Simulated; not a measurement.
# Sb2CaZn2, r2SCAN: a self-consistent calculation at fixed positions

Program: an electronic-structure code (development build), plane waves with its own PAW datasets. The cell is a known structure type with other elements put in, then strained and with its atoms displaced. It was generated, and needn't be a real material.

## Input

Lengths are in Å, energies in eV and positions fractional. Keys for the starting density, mixing and convergence are left out.

```yaml
crystal:
  lattice:
    - [4.307546, 0.099323, 0.020677]
    - [-2.067757, 3.619436, -0.047562]
    - [0.034826, -0.072395, 7.228054]
  atoms:
    - { symbol: Sb, position: [0.334745, 0.65432, 0.257557] }
    - { symbol: Sb, position: [0.660008, 0.319592, 0.725858] }
    - { symbol: Ca, position: [0.014839, 0.964951, 0.007836] }
    - { symbol: Zn, position: [0.315959, 0.668434, 0.62233] }
    - { symbol: Zn, position: [0.694162, 0.329637, 0.370116] }
kpoints:
  mp_grid: { grid: [5, 5, 3], shift: [0.0, 0.5, 0.5] }
magnetization:
  spin_polarized: false
scf:
  occupations: { method: cold, width: 0.0497 }
  lower_state_search: "off"
hamiltonian:
  pseudopotentials: { kind: paw }
  xc: r2scan
basis:
  ecutwfc: 500
```

## Result

- Free energy: -21473.5986 eV per cell, -4294.7197 eV per atom (its zero depends on the PAW datasets)
- Energy extrapolated to zero smearing: -21473.5986 eV per cell
- Valence electrons: 64
- k-points at the start of the run: 38
- Spin: not polarised

Electrons near each atom are the smooth valence density's integral over a sphere (radii in Å: Sb 1.40, Ca 1.40, Zn 1.40). The spheres may overlap, only waves up to 11 Å⁻¹ are summed, and the values aren't ionic charges.

| Atom | Electrons |
|---|---|
| Sb 1 | 13.47 |
| Sb 2 | 13.45 |
| Ca 3 | 8.46 |
| Zn 4 | 11.45 |
| Zn 5 | 11.45 |

Long-wave Fourier components of the smooth valence density, as its integral over the cell times exp(-iG·r), in electrons:

| h k l | d, Å | Re | Im |
|---|---|---|---|
| 0 0 1 | 7.227 | -9.58 | -0.93 |
| 1 0 0 | 3.789 | -11.5 | -0.59 |
| 0 1 0 | 3.666 | -13.0 | 0.53 |
| 1 -1 0 | 3.638 | -15.5 | -0.90 |
| 0 0 2 | 3.613 | -14.0 | -2.77 |
| 1 0 -1 | 3.358 | 16.6 | -0.51 |
| 1 0 1 | 3.354 | 6.93 | -2.08 |
| 0 1 -1 | 3.296 | 7.12 | 0.85 |
| 1 -1 1 | 3.275 | 21.2 | -2.32 |
| 0 1 1 | 3.242 | 18.0 | 3.19 |
| 1 -1 -1 | 3.225 | 7.58 | -0.79 |
| 1 0 -2 | 2.617 | 24.8 | -1.58 |
| 1 0 2 | 2.613 | 1.11 | 0.13 |
| 0 1 -2 | 2.600 | 1.51 | 1.88 |

This state isn't known to be the ground state.
